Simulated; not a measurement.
# Pr2Se6Pt2, PBE: a self-consistent calculation at fixed positions

Program: an electronic-structure code (development build), plane waves with its own PAW datasets. The cell is a crystal's, with a point defect. It was generated, and needn't be a real material.

## Input

Lengths are in Å, energies in eV and positions fractional. Keys for the starting density, mixing and convergence are left out.

```yaml
crystal:
  lattice:
    - [3.813713, 0.032447, -0.000428]
    - [1.854116, -6.193118, -0.040032]
    - [0.001052, -0.060205, -9.452165]
  atoms:
    - { symbol: Pr, position: [0.752119, 0.491321, 0.753893] }
    - { symbol: Pr, position: [0.258404, 0.501671, 0.243961] }
    - { symbol: Se, position: [0.363464, 0.289716, 0.942377] }
    - { symbol: Se, position: [0.652612, 0.710413, 0.435796] }
    - { symbol: Se, position: [0.656298, 0.714385, 0.067568] }
    - { symbol: Se, position: [0.358495, 0.299969, 0.564283] }
    - { symbol: Se, position: [0.991123, 0.994216, 0.994702] }
    - { symbol: Pt, position: [0.99216, 0.002484, 0.499608] }
    - { symbol: Pt, position: [0.097503, 0.81874, 0.756923] }
    - { symbol: Se, position: [0.926887, 0.168075, 0.253249] }
kpoints:
  mp_grid: { grid: [5, 3, 2], shift: [0.5, 0.5, 0.5] }
magnetization:
  spin_polarized: false
scf:
  occupations: { method: fermi_dirac }
  lower_state_search: "off"
hamiltonian:
  pseudopotentials: { kind: paw }
  xc: pbe
basis:
  ecutwfc: 420
```

## Result

- Free energy: -71735.3951 eV per cell, -7173.5395 eV per atom (its zero depends on the PAW datasets)
- Energy extrapolated to zero smearing: -71735.0171 eV per cell
- Valence electrons: 158
- k-points at the start of the run: 15
- Spin: not polarised

Electrons near each atom are the smooth valence density's integral over a sphere (radii in Å: Pr 1.40, Se 1.40, Pt 1.40). The spheres may overlap, only waves up to 11 Å⁻¹ are summed, and the values aren't ionic charges.

| Atom | Electrons |
|---|---|
| Pr 1 | 10.53 |
| Pr 2 | 10.50 |
| Se 3 | 15.05 |
| Se 4 | 15.00 |
| Se 5 | 15.08 |
| Se 6 | 15.01 |
| Se 7 | 14.96 |
| Pt 8 | 16.85 |
| Pt 9 | 16.98 |
| Se 10 | 15.15 |

Long-wave Fourier components of the smooth valence density, as its integral over the cell times exp(-iG·r), in electrons:

| h k l | d, Å | Re | Im |
|---|---|---|---|
| 0 0 1 | 9.452 | -0.56 | 1.33 |
| 0 1 0 | 6.208 | 8.47 | 2.03 |
| 0 1 1 | 5.220 | -5.21 | 0.68 |
| 0 1 -1 | 5.159 | 3.77 | 1.50 |
| 0 0 2 | 4.726 | 19.6 | 1.32 |
| 0 1 2 | 3.784 | 18.6 | 1.14 |
| 0 1 -2 | 3.737 | 20.0 | -3.57 |
| 1 0 0 | 3.663 | 16.2 | 0.82 |
| 1 1 0 | 3.628 | 16.3 | 3.18 |
| 1 0 -1 | 3.419 | -14.0 | -0.18 |
| 1 0 1 | 3.411 | 13.3 | -0.50 |
| 1 1 1 | 3.392 | -14.9 | 3.91 |
| 1 1 -1 | 3.382 | 13.1 | -0.86 |
| 0 0 3 | 3.151 | -1.59 | 0.27 |

This state isn't known to be the ground state.
